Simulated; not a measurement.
# Si2Rh3La, PBEsol with spin-orbit coupling: a self-consistent calculation at fixed positions

Program: an electronic-structure code (development build), plane waves with its own PAW datasets. The cell is a known structure type with other elements put in, then strained and with its atoms displaced. It was generated, and needn't be a real material.

## Input

Lengths are in Å, energies in eV and positions fractional. Keys for the starting density, mixing and convergence are left out.

```yaml
crystal:
  lattice:
    - [2.980169, 5.168943, -0.17117]
    - [-3.025125, 5.194899, 0.036372]
    - [-0.111306, -0.041739, 3.213354]
  atoms:
    - { symbol: Si, position: [0.325017, 0.348922, 0.010362] }
    - { symbol: Si, position: [0.656596, 0.648093, 0.958467] }
    - { symbol: Rh, position: [0.496106, 0.497969, 0.521289] }
    - { symbol: Rh, position: [0.503373, 0.990208, 0.545269] }
    - { symbol: Rh, position: [0.008069, 0.469815, 0.535221] }
    - { symbol: La, position: [0.990129, 0.978157, 0.002857] }
kpoints:
  mp_grid: { grid: [4, 4, 6], shift: [0.0, 0.5, 0.0] }
magnetization:
  noncollinear: true
  spin_orbit: true
scf:
  occupations: { method: fermi_dirac }
hamiltonian:
  pseudopotentials: { kind: paw_fr }
  xc: pbesol
basis:
  ecutwfc: 420
```

## Result

- Free energy: -26435.3962 eV per cell, -4405.8994 eV per atom (its zero depends on the PAW datasets)
- Energy extrapolated to zero smearing: -26435.3382 eV per cell
- Valence electrons: 70
- k-points at the start of the run: 48
- Spin: spinor wavefunctions, with every site's spin moment under 0.01 μB

Electrons near each atom are the smooth valence density's integral over a sphere (radii in Å: Si 1.40, Rh 1.40, La 1.40). The spheres may overlap, only waves up to 11 Å⁻¹ are summed, and the values aren't ionic charges.

| Atom | Electrons |
|---|---|
| Si 1 | 4.26 |
| Si 2 | 4.41 |
| Rh 3 | 16.79 |
| Rh 4 | 16.51 |
| Rh 5 | 16.62 |
| La 6 | 8.25 |

Long-wave Fourier components of the smooth valence density, as its integral over the cell times exp(-iG·r), in electrons:

| h k l | d, Å | Re | Im |
|---|---|---|---|
| 0 1 0 | 5.211 | -9.81 | -1.01 |
| 1 1 0 | 5.180 | -8.99 | -0.69 |
| 1 0 0 | 5.166 | -9.54 | -0.47 |
| 0 0 1 | 3.207 | -26.2 | 7.48 |
| 1 2 0 | 3.006 | -5.51 | 3.29 |
| 1 -1 0 | 2.997 | -4.38 | 3.43 |
| 2 1 0 | 2.980 | -4.88 | -0.08 |
| 1 0 -1 | 2.818 | 12.7 | 2.87 |
| 0 1 1 | 2.790 | 12.4 | 0.90 |
| 1 1 -1 | 2.760 | 11.2 | 5.80 |
| 1 1 1 | 2.695 | 12.2 | -1.75 |
| 0 1 -1 | 2.676 | 11.8 | 2.56 |
| 1 0 1 | 2.640 | 11.5 | -1.40 |
| 0 2 0 | 2.606 | 29.9 | 5.69 |

This state isn't known to be the ground state.
